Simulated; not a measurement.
# Al15N16, r2SCAN: a self-consistent calculation at fixed positions

Program: an electronic-structure code (development build), plane waves with its own PAW datasets. The cell is a crystal's, with a point defect. It was generated, and needn't be a real material.

## Input

Lengths are in Å, energies in eV and positions fractional. Keys for the starting density, mixing and convergence are left out.

```yaml
crystal:
  lattice:
    - [6.19568787, 0.0, 0.0]
    - [-3.09784394, 5.36562309, 0.0]
    - [0.0, 0.0, 10.00603592]
  atoms:
    - { symbol: Al, position: [0.166666667, 0.833333333, 0.5] }
    - { symbol: Al, position: [0.166666667, 0.333333333, 0.0] }
    - { symbol: Al, position: [0.166666667, 0.333333333, 0.5] }
    - { symbol: Al, position: [0.666666667, 0.833333333, 0.0] }
    - { symbol: Al, position: [0.666666667, 0.833333333, 0.5] }
    - { symbol: Al, position: [0.666666667, 0.333333333, 0.0] }
    - { symbol: Al, position: [0.666666667, 0.333333333, 0.5] }
    - { symbol: Al, position: [0.333333333, 0.666666667, 0.25] }
    - { symbol: Al, position: [0.333333333, 0.666666667, 0.75] }
    - { symbol: Al, position: [0.333333333, 0.166666667, 0.25] }
    - { symbol: Al, position: [0.333333333, 0.166666667, 0.75] }
    - { symbol: Al, position: [0.833333333, 0.666666667, 0.25] }
    - { symbol: Al, position: [0.833333333, 0.666666667, 0.75] }
    - { symbol: Al, position: [0.833333333, 0.166666667, 0.25] }
    - { symbol: Al, position: [0.833333333, 0.166666667, 0.75] }
    - { symbol: "N", position: [0.166666667, 0.833333333, 0.1895], spin: 0.5 }
    - { symbol: "N", position: [0.166666667, 0.833333333, 0.6895] }
    - { symbol: "N", position: [0.166666667, 0.333333333, 0.1895] }
    - { symbol: "N", position: [0.166666667, 0.333333333, 0.6895] }
    - { symbol: "N", position: [0.666666667, 0.833333333, 0.1895] }
    - { symbol: "N", position: [0.666666667, 0.833333333, 0.6895] }
    - { symbol: "N", position: [0.666666667, 0.333333333, 0.1895] }
    - { symbol: "N", position: [0.666666667, 0.333333333, 0.6895] }
    - { symbol: "N", position: [0.333333333, 0.666666667, 0.4395] }
    - { symbol: "N", position: [0.333333333, 0.666666667, 0.9395], spin: 0.5 }
    - { symbol: "N", position: [0.333333333, 0.166666667, 0.4395] }
    - { symbol: "N", position: [0.333333333, 0.166666667, 0.9395], spin: 0.5 }
    - { symbol: "N", position: [0.833333333, 0.666666667, 0.4395] }
    - { symbol: "N", position: [0.833333333, 0.666666667, 0.9395], spin: 0.5 }
    - { symbol: "N", position: [0.833333333, 0.166666667, 0.4395] }
    - { symbol: "N", position: [0.833333333, 0.166666667, 0.9395] }
kpoints:
  mp_grid: { grid: [4, 4, 2], shift: [0.0, 0.0, 0.0] }
magnetization:
  spin_polarized: true
scf:
  occupations: { method: fermi_dirac }
hamiltonian:
  pseudopotentials: { kind: paw }
  xc: r2scan
basis:
  ecutwfc: 500
total_charge: -1
```

## Result

- Free energy: -14298.0113 eV per cell, -461.2262 eV per atom (its zero depends on the PAW datasets)
- Energy extrapolated to zero smearing: -14298.0008 eV per cell
- Valence electrons: 126
- k-points at the start of the run: 8
- Spin: collinear
- Total spin moment of the cell: about 2.0 μB

Electrons near each atom are the smooth valence density's integral over a sphere (radii in Å: Al 1.40, N 1.02). The spheres may overlap, only waves up to 11 Å⁻¹ are summed, and the values aren't ionic charges. The spin moments are the program's own, from other spheres that don't overlap.

| Atom | Electrons | Spin moment, μB |
|---|---|---|
| Al 1 | 3.48 | 0.00 |
| Al 2 | 3.45 | 0.00 |
| Al 3 | 3.48 | 0.00 |
| Al 4 | 3.45 | 0.00 |
| Al 5 | 3.48 | 0.00 |
| Al 6 | 3.45 | 0.00 |
| Al 7 | 3.48 | 0.00 |
| Al 8 | 3.48 | 0.00 |
| Al 9 | 3.46 | 0.00 |
| Al 10 | 3.48 | 0.00 |
| Al 11 | 3.46 | 0.00 |
| Al 12 | 3.48 | 0.00 |
| Al 13 | 3.46 | 0.00 |
| Al 14 | 3.48 | 0.00 |
| Al 15 | 3.47 | 0.00 |
| N 16 | 5.00 | 0.26 |
| N 17 | 5.23 | 0.00 |
| N 18 | 5.23 | 0.00 |
| N 19 | 5.24 | 0.00 |
| N 20 | 5.23 | 0.00 |
| N 21 | 5.24 | 0.00 |
| N 22 | 5.23 | 0.00 |
| N 23 | 5.24 | 0.00 |
| N 24 | 5.23 | 0.01 |
| N 25 | 4.96 | 0.42 |
| N 26 | 5.23 | 0.01 |
| N 27 | 4.96 | 0.42 |
| N 28 | 5.23 | 0.01 |
| N 29 | 4.96 | 0.42 |
| N 30 | 5.24 | 0.00 |
| N 31 | 5.23 | 0.00 |

Long-wave Fourier components of the smooth valence density, as its integral over the cell times exp(-iG·r), in electrons:

| h k l | d, Å | Re | Im |
|---|---|---|---|
| 0 0 1 | 10.006 | -2.41 | -0.05 |
| 0 1 0 | 5.366 | -0.81 | -1.40 |
| 1 0 0 | 5.366 | -0.81 | 1.40 |
| 1 -1 0 | 5.366 | 0.81 | 1.40 |
| 0 0 2 | 5.003 | -1.60 | -0.08 |
| 0 1 1 | 4.729 | -0.66 | -1.26 |
| 0 1 -1 | 4.729 | -0.73 | -1.22 |
| 1 0 1 | 4.729 | -0.73 | 1.22 |
| 1 0 -1 | 4.729 | -0.66 | 1.26 |
| 1 -1 1 | 4.729 | 0.66 | 1.26 |
| 1 -1 -1 | 4.729 | 0.73 | 1.22 |
| 0 1 2 | 3.659 | -0.39 | -0.81 |
| 0 1 -2 | 3.659 | -0.48 | -0.80 |
| 1 0 2 | 3.659 | -0.48 | 0.80 |

This state isn't known to be the ground state.
